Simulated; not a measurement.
# Ni2Bi4, PBEsol: a self-consistent calculation at fixed positions

Program: an electronic-structure code (development build), plane waves with its own PAW datasets. The cell is strained, with displaced atoms. It was generated, and needn't be a real material.

## Input

Lengths are in Å, energies in eV and positions fractional. Keys for the starting density, mixing and convergence are left out.

```yaml
crystal:
  lattice:
    - [0.069394, 3.880871, 0.019002]
    - [6.214016, -1.830478, 0.017962]
    - [1.002149, -0.007402, -5.432741]
  atoms:
    - { symbol: Ni, position: [0.221005, 0.468246, 0.615383] }
    - { symbol: Ni, position: [0.768927, 0.559766, 0.313551] }
    - { symbol: Bi, position: [0.401183, 0.838113, 0.297028] }
    - { symbol: Bi, position: [0.610634, 0.156533, 0.711433] }
    - { symbol: Bi, position: [0.190328, 0.351813, 0.176685] }
    - { symbol: Bi, position: [0.857908, 0.68869, 0.804603] }
kpoints:
  mp_grid: { grid: [5, 3, 4], shift: [0.5, 0.5, 0.0] }
magnetization:
  spin_polarized: false
scf:
  occupations: { method: fermi_dirac }
  lower_state_search: "off"
hamiltonian:
  pseudopotentials: { kind: paw }
  xc: pbesol
basis:
  ecutwfc: 420
```

## Result

- Free energy: -60577.9984 eV per cell, -10096.3331 eV per atom (its zero depends on the PAW datasets)
- Energy extrapolated to zero smearing: -60577.9568 eV per cell
- Valence electrons: 96
- k-points at the start of the run: 31
- Spin: not polarised

Electrons near each atom are the smooth valence density's integral over a sphere (radii in Å: Ni 1.38, Bi 1.40). The spheres may overlap, only waves up to 11 Å⁻¹ are summed, and the values aren't ionic charges.

| Atom | Electrons |
|---|---|
| Ni 1 | 17.87 |
| Ni 2 | 18.01 |
| Bi 3 | 12.96 |
| Bi 4 | 12.84 |
| Bi 5 | 12.99 |
| Bi 6 | 12.88 |

Long-wave Fourier components of the smooth valence density, as its integral over the cell times exp(-iG·r), in electrons:

| h k l | d, Å | Re | Im |
|---|---|---|---|
| 0 1 0 | 6.147 | -30.6 | 4.60 |
| 0 0 1 | 5.437 | -15.7 | -3.53 |
| 0 1 1 | 4.486 | 17.6 | 4.69 |
| 0 1 -1 | 3.756 | 2.48 | -6.01 |
| 1 0 0 | 3.739 | -1.18 | -0.74 |
| 1 -1 0 | 3.661 | -4.19 | 1.20 |
| 1 0 1 | 3.147 | 3.23 | 6.38 |
| 1 -1 -1 | 3.127 | 9.18 | -1.25 |
| 0 2 0 | 3.074 | 7.95 | -2.16 |
| 1 0 -1 | 3.018 | 4.10 | 1.22 |
| 1 -1 1 | 2.954 | 1.65 | -8.25 |
| 0 2 1 | 2.905 | -1.25 | -2.80 |
| 1 1 0 | 2.870 | -24.4 | 4.70 |
| 1 -2 0 | 2.767 | -28.0 | -3.47 |

This state isn't known to be the ground state.
